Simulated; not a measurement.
# RbZn4As3, a composed functional: a self-consistent calculation at fixed positions

Program: an electronic-structure code (development build), plane waves with its own PAW datasets. The cell is a slab in vacuum. It was generated, and needn't be a real material.

## Input

Lengths are in Å, energies in eV and positions fractional. Keys for the starting density, mixing and convergence are left out.

```yaml
crystal:
  lattice:
    - [10.365788, 0.0, 0.0]
    - [-0.226237, 4.13807, 0.0]
    - [0.0, 0.0, 19.31654572]
  atoms:
    - { symbol: Rb, position: [0.482862, 0.964432, 0.55287428] }
    - { symbol: Zn, position: [0.151557, 0.087199, 0.4522501] }
    - { symbol: Zn, position: [0.160844, 0.565587, 0.55432392] }
    - { symbol: Zn, position: [0.815075, 0.031112, 0.44003727] }
    - { symbol: Zn, position: [0.831543, 0.511269, 0.55996273] }
    - { symbol: As, position: [0.31146, 0.446535, 0.45538354] }
    - { symbol: As, position: [0.721294, 0.527171, 0.44232228] }
    - { symbol: As, position: [0.009091, 0.981626, 0.53418956] }
kpoints:
  mp_grid: { grid: [2, 4, 1], shift: [0.0, 0.5, 0.0] }
magnetization:
  spin_polarized: false
scf:
  occupations: { method: gaussian, width: 0.0151 }
  lower_state_search: "off"
hamiltonian:
  pseudopotentials: { kind: paw }
  xc: { exchange: r2scan, correlation: pbe }
efield:
  axis: 3
  dipole_correction: true
  amplitude: -0.002
basis:
  ecutwfc: 500
```

## Result

- Free energy: -31167.3285 eV per cell, -3895.9161 eV per atom (its zero depends on the PAW datasets)
- Energy extrapolated to zero smearing: -31167.3285 eV per cell
- Valence electrons: 102
- k-points at the start of the run: 4
- Spin: not polarised

Electrons near each atom are the smooth valence density's integral over a sphere (radii in Å: Rb 1.40, Zn 1.40, As 1.40). The spheres may overlap, only waves up to 11 Å⁻¹ are summed, and the values aren't ionic charges.

| Atom | Electrons |
|---|---|
| Rb 1 | 7.48 |
| Zn 2 | 11.54 |
| Zn 3 | 11.13 |
| Zn 4 | 11.36 |
| Zn 5 | 10.97 |
| As 6 | 14.14 |
| As 7 | 14.19 |
| As 8 | 14.26 |

Long-wave Fourier components of the smooth valence density, as its integral over the cell times exp(-iG·r), in electrons:

| h k l | d, Å | Re | Im |
|---|---|---|---|
| 0 0 1 | 19.317 | -95.5 | -3.01 |
| 1 0 0 | 10.350 | 21.3 | 0.54 |
| 0 0 2 | 9.658 | 77.7 | 5.53 |
| 1 0 1 | 9.123 | -17.8 | 3.79 |
| 1 0 -1 | 9.123 | -22.7 | -3.30 |
| 1 0 2 | 7.061 | 13.1 | -9.01 |
| 1 0 -2 | 7.061 | 21.6 | 4.31 |
| 0 0 3 | 6.439 | -52.3 | -7.17 |
| 1 0 3 | 5.467 | -8.23 | 14.1 |
| 1 0 -3 | 5.467 | -17.8 | -3.97 |
| 2 0 0 | 5.175 | -22.6 | 1.73 |
| 2 0 1 | 4.999 | 21.2 | 10.3 |
| 2 0 -1 | 4.999 | 20.2 | -13.1 |
| 0 0 4 | 4.829 | 24.2 | 7.71 |

This state isn't known to be the ground state.
